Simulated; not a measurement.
# Cs4Ge2As4, a composed functional: a self-consistent calculation at fixed positions

Program: an electronic-structure code (development build), plane waves with its own PAW datasets. The cell is a known structure type with other elements put in, then strained and with its atoms displaced. It was generated, and needn't be a real material.

## Input

Lengths are in Å, energies in eV and positions fractional. Keys for the starting density, mixing and convergence are left out.

```yaml
crystal:
  lattice:
    - [-0.03986, 0.008712, 6.871959]
    - [7.178004, -3.829606, 3.389122]
    - [7.195985, 3.788137, -3.473147]
  atoms:
    - { symbol: Cs, position: [0.346315, 0.010739, 0.698731] }
    - { symbol: Cs, position: [0.661327, 0.997573, 0.313474] }
    - { symbol: Cs, position: [0.155435, 0.702602, 0.018678] }
    - { symbol: Cs, position: [0.834626, 0.312233, 0.982077] }
    - { symbol: Ge, position: [0.252334, 0.514573, 0.49029] }
    - { symbol: Ge, position: [0.75814, 0.504107, 0.497979] }
    - { symbol: As, position: [0.336469, 0.773749, 0.42783] }
    - { symbol: As, position: [0.671477, 0.236261, 0.566916] }
    - { symbol: As, position: [0.15437, 0.431906, 0.779906] }
    - { symbol: As, position: [0.831824, 0.572038, 0.233539] }
kpoints:
  mp_grid: { grid: [4, 3, 3], shift: [0.5, 0.0, 0.0] }
magnetization:
  spin_polarized: false
scf:
  occupations: { method: gaussian, width: 0.1892 }
  lower_state_search: "off"
hamiltonian:
  pseudopotentials: { kind: paw }
  xc:
    exchange: { pbe: { weight: 1.0, kappa: 1.296, mu: 0.1177 } }
    correlation: { pbe: { weight: 1.0, beta: 0.0812 } }
basis:
  ecutwfc: 420
```

## Result

- Free energy: -49958.5389 eV per cell, -4995.8539 eV per atom (its zero depends on the PAW datasets)
- Energy extrapolated to zero smearing: -49958.5383 eV per cell
- Valence electrons: 124
- k-points at the start of the run: 18
- Spin: not polarised

Electrons near each atom are the smooth valence density's integral over a sphere (radii in Å: Cs 1.40, Ge 1.40, As 1.40). The spheres may overlap, only waves up to 11 Å⁻¹ are summed, and the values aren't ionic charges.

| Atom | Electrons |
|---|---|
| Cs 1 | 6.69 |
| Cs 2 | 6.70 |
| Cs 3 | 6.71 |
| Cs 4 | 6.71 |
| Ge 5 | 12.75 |
| Ge 6 | 12.85 |
| As 7 | 13.99 |
| As 8 | 13.97 |
| As 9 | 13.90 |
| As 10 | 13.98 |

Long-wave Fourier components of the smooth valence density, as its integral over the cell times exp(-iG·r), in electrons:

| h k l | d, Å | Re | Im |
|---|---|---|---|
| 0 1 1 | 7.186 | 35.0 | -0.71 |
| 0 1 0 | 6.753 | -38.0 | 1.54 |
| 0 0 1 | 6.721 | -37.6 | -1.34 |
| 1 0 -1 | 6.228 | 2.20 | -2.56 |
| 1 1 0 | 6.172 | -0.20 | -1.69 |
| 1 0 0 | 5.111 | 1.13 | 1.23 |
| 1 1 -1 | 5.099 | -2.94 | 1.79 |
| 1 -1 -1 | 4.190 | 24.6 | 1.12 |
| 1 0 -2 | 4.168 | -26.0 | -0.13 |
| 1 2 0 | 4.149 | 24.0 | 0.17 |
| 1 1 1 | 4.141 | -23.1 | 0.12 |
| 0 2 1 | 4.067 | -24.9 | 2.75 |
| 0 1 2 | 4.046 | -23.1 | -1.83 |
| 1 -1 -2 | 3.952 | 2.76 | 1.50 |

This state isn't known to be the ground state.
